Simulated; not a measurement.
# TiSbNi, PBE: a self-consistent calculation at fixed positions

Program: an electronic-structure code (development build), plane waves with its own PAW datasets. The cell is strained, with displaced atoms. It was generated, and needn't be a real material.

## Input

Lengths are in Å, energies in eV and positions fractional. Keys for the starting density, mixing and convergence are left out.

```yaml
crystal:
  lattice:
    - [-0.018079, 3.001632, 2.899597]
    - [2.926715, -0.007436, 2.888954]
    - [2.929174, 2.993449, -0.009896]
  atoms:
    - { symbol: Ti, position: [0.249855, 0.22428, 0.278305] }
    - { symbol: Sb, position: [0.502976, 0.49077, 0.491198] }
    - { symbol: Ni, position: [0.030281, 0.993747, 0.991758] }
kpoints:
  mp_grid: { grid: [5, 5, 5], shift: [0.5, 0.5, 0.5] }
magnetization:
  spin_polarized: false
scf:
  occupations: { method: fermi_dirac }
  lower_state_search: "off"
hamiltonian:
  pseudopotentials: { kind: paw }
  xc: pbe
basis:
  ecutwfc: 420
```

## Result

- Free energy: -14823.5256 eV per cell, -4941.1752 eV per atom (its zero depends on the PAW datasets)
- Energy extrapolated to zero smearing: -14823.4988 eV per cell
- Valence electrons: 45
- k-points at the start of the run: 63
- Spin: not polarised

Electrons near each atom are the smooth valence density's integral over a sphere (radii in Å: Ti 1.40, Sb 1.40, Ni 1.38). The spheres may overlap, only waves up to 11 Å⁻¹ are summed, and the values aren't ionic charges.

| Atom | Electrons |
|---|---|
| Ti 1 | 11.46 |
| Sb 2 | 13.51 |
| Ni 3 | 17.71 |

Long-wave Fourier components of the smooth valence density, as its integral over the cell times exp(-iG·r), in electrons:

| h k l | d, Å | Re | Im |
|---|---|---|---|
| 1 0 0 | 3.415 | 4.34 | -10.6 |
| 0 0 1 | 3.402 | 3.15 | -7.67 |
| 0 1 0 | 3.398 | 5.91 | -7.91 |
| 1 1 1 | 3.387 | 4.71 | 5.63 |
| 1 0 1 | 3.001 | 15.2 | -0.25 |
| 0 1 1 | 2.937 | 14.9 | 2.35 |
| 1 1 0 | 2.899 | 14.8 | -2.86 |
| 1 -1 0 | 2.105 | 21.9 | -3.78 |
| 1 1 2 | 2.094 | 22.0 | -0.57 |
| 2 1 1 | 2.085 | 21.6 | -2.70 |
| 0 1 -1 | 2.085 | 21.8 | 1.57 |
| 1 0 -1 | 2.071 | 21.5 | -2.14 |
| 1 2 1 | 2.056 | 21.6 | 1.00 |
| 2 0 1 | 1.804 | 4.69 | 0.88 |

This state isn't known to be the ground state.
